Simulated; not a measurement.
# O7Be4Te, a composed functional: a self-consistent calculation at fixed positions

Program: an electronic-structure code (development build), plane waves with its own PAW datasets. The cell is a known structure type with other elements put in, at an estimated volume, with no exact symmetry. It was generated, and needn't be a real material.

## Input

Lengths are in Å, energies in eV and positions fractional. Keys for the starting density, mixing and convergence are left out.

```yaml
crystal:
  lattice:
    - [0.00331008, 3.87926431, 3.88469689]
    - [3.87592141, 0.00336876, 3.88463821]
    - [3.87831147, 3.88159668, 0.00097771]
  atoms:
    - { symbol: O, position: [0.763387, 0.738217, 0.751188] }
    - { symbol: O, position: [0.741882, 0.268412, 0.240285] }
    - { symbol: O, position: [0.762967, 0.248486, 0.741096] }
    - { symbol: O, position: [0.238595, 0.744327, 0.742575] }
    - { symbol: O, position: [0.257105, 0.747599, 0.259427] }
    - { symbol: O, position: [0.73871, 0.743214, 0.248453] }
    - { symbol: O, position: [0.25997, 0.23793, 0.752048] }
    - { symbol: Be, position: [0.630491, 0.626796, 0.622614] }
    - { symbol: Be, position: [0.127987, 0.615079, 0.615093] }
    - { symbol: Be, position: [0.62625, 0.631039, 0.122725] }
    - { symbol: Be, position: [0.633021, 0.11354, 0.639578] }
    - { symbol: Te, position: [0.990812, 0.009352, 0.001186] }
kpoints:
  mp_grid: { grid: [4, 4, 4], shift: [0.5, 0.5, 0.0] }
magnetization:
  spin_polarized: false
scf:
  occupations: { method: fermi_dirac }
  lower_state_search: "off"
hamiltonian:
  pseudopotentials: { kind: paw }
  xc: { exchange: b88, correlation: none }
basis:
  ecutwfc: 420
```

## Result

- Free energy: -11218.5018 eV per cell, -934.8751 eV per atom (its zero depends on the PAW datasets)
- Energy extrapolated to zero smearing: -11218.5016 eV per cell
- Valence electrons: 66
- k-points at the start of the run: 32
- Spin: not polarised

Electrons near each atom are the smooth valence density's integral over a sphere (radii in Å: O 0.95, Be 1.31, Te 1.40). The spheres may overlap, only waves up to 11 Å⁻¹ are summed, and the values aren't ionic charges.

| Atom | Electrons |
|---|---|
| O 1 | 5.93 |
| O 2 | 5.84 |
| O 3 | 5.89 |
| O 4 | 5.79 |
| O 5 | 5.83 |
| O 6 | 5.84 |
| O 7 | 5.85 |
| Be 8 | 3.69 |
| Be 9 | 4.39 |
| Be 10 | 4.57 |
| Be 11 | 3.74 |
| Te 12 | 14.88 |

Long-wave Fourier components of the smooth valence density, as the integral over the cell of the density times exp(-iG·r), in electrons:

| h k l | d, Å | Re | Im |
|---|---|---|---|
| 1 1 1 | 4.483 | 8.40 | -6.90 |
| 0 0 1 | 4.481 | 10.0 | 6.64 |
| 1 0 0 | 4.478 | 10.5 | 7.34 |
| 0 1 0 | 4.477 | 9.32 | 6.15 |
| 1 1 0 | 3.884 | 15.7 | -0.92 |
| 1 0 1 | 3.879 | 15.6 | 2.93 |
| 0 1 1 | 3.876 | 15.9 | -0.50 |
| 2 1 1 | 2.745 | 4.08 | 1.49 |
| 0 1 -1 | 2.744 | 4.03 | -1.60 |
| 1 2 1 | 2.744 | 4.29 | -1.95 |
| 1 1 2 | 2.744 | 4.21 | -0.35 |
| 1 0 -1 | 2.743 | 4.05 | -0.36 |
| 1 -1 0 | 2.740 | 4.06 | -0.32 |
| 2 2 1 | 2.342 | 7.31 | 3.47 |

This state isn't known to be the ground state.
